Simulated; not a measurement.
# Mg4I7, PBE: a self-consistent calculation at fixed positions

Program: an electronic-structure code (development build), plane waves with its own PAW datasets. The cell is a crystal's, with a point defect. It was generated, and needn't be a real material.

## Input

Lengths are in Å, energies in eV and positions fractional. Keys for the starting density, mixing and convergence are left out.

```yaml
crystal:
  lattice:
    - [8.324584, 0.01103, 0.05233]
    - [-4.15274, 7.003879, 0.093064]
    - [0.043482, 0.114395, 6.624887]
  atoms:
    - { symbol: Mg, position: [0.987076, 0.989935, 0.974724] }
    - { symbol: Mg, position: [0.995193, 0.512423, 0.019532] }
    - { symbol: Mg, position: [0.503218, 0.009195, 0.978131] }
    - { symbol: Mg, position: [0.516367, 0.459948, 0.988413] }
    - { symbol: I, position: [0.128742, 0.304189, 0.230456] }
    - { symbol: I, position: [0.222906, 0.867688, 0.245047] }
    - { symbol: I, position: [0.688502, 0.369521, 0.268459] }
    - { symbol: I, position: [0.692961, 0.886393, 0.29777] }
    - { symbol: I, position: [0.352872, 0.169125, 0.756656] }
    - { symbol: I, position: [0.83253, 0.179635, 0.717716] }
    - { symbol: I, position: [0.822828, 0.663303, 0.726692] }
kpoints:
  mp_grid: { grid: [3, 3, 3], shift: [0.0, 0.5, 0.5] }
magnetization:
  spin_polarized: false
scf:
  occupations: { method: fermi_dirac }
  lower_state_search: "off"
hamiltonian:
  pseudopotentials: { kind: paw }
  xc: pbe
basis:
  ecutwfc: 420
```

## Result

- Free energy: -60293.3686 eV per cell, -5481.2153 eV per atom (its zero depends on the PAW datasets)
- Energy extrapolated to zero smearing: -60293.3343 eV per cell
- Valence electrons: 159
- k-points at the start of the run: 14
- Spin: not polarised

Electrons near each atom are the smooth valence density's integral over a sphere (radii in Å: Mg 1.40, I 1.40). The spheres may overlap, only waves up to 11 Å⁻¹ are summed, and the values aren't ionic charges.

| Atom | Electrons |
|---|---|
| Mg 1 | 8.78 |
| Mg 2 | 8.80 |
| Mg 3 | 8.90 |
| Mg 4 | 8.92 |
| I 5 | 15.15 |
| I 6 | 15.16 |
| I 7 | 15.19 |
| I 8 | 15.12 |
| I 9 | 15.22 |
| I 10 | 15.13 |
| I 11 | 15.14 |

Long-wave Fourier components of the smooth valence density, as its integral over the cell times exp(-iG·r), in electrons:

| h k l | d, Å | Re | Im |
|---|---|---|---|
| 1 0 0 | 7.164 | 7.13 | 19.3 |
| 1 -1 0 | 7.149 | 1.55 | -16.4 |
| 0 1 0 | 7.006 | 12.6 | -19.7 |
| 0 0 1 | 6.622 | 27.1 | -12.6 |
| 1 0 1 | 4.933 | -10.9 | -8.63 |
| 0 1 1 | 4.897 | 6.72 | -1.04 |
| 1 -1 -1 | 4.874 | -14.3 | -16.5 |
| 1 -1 1 | 4.842 | 14.3 | 3.91 |
| 1 0 -1 | 4.795 | 12.0 | -10.4 |
| 0 1 -1 | 4.732 | -10.5 | -6.79 |
| 2 -1 0 | 4.162 | -10.6 | 15.5 |
| 1 1 0 | 4.077 | -12.7 | -7.42 |
| 1 -2 0 | 4.069 | -13.1 | 11.9 |
| 2 0 0 | 3.582 | -14.9 | -0.98 |

This state isn't known to be the ground state.
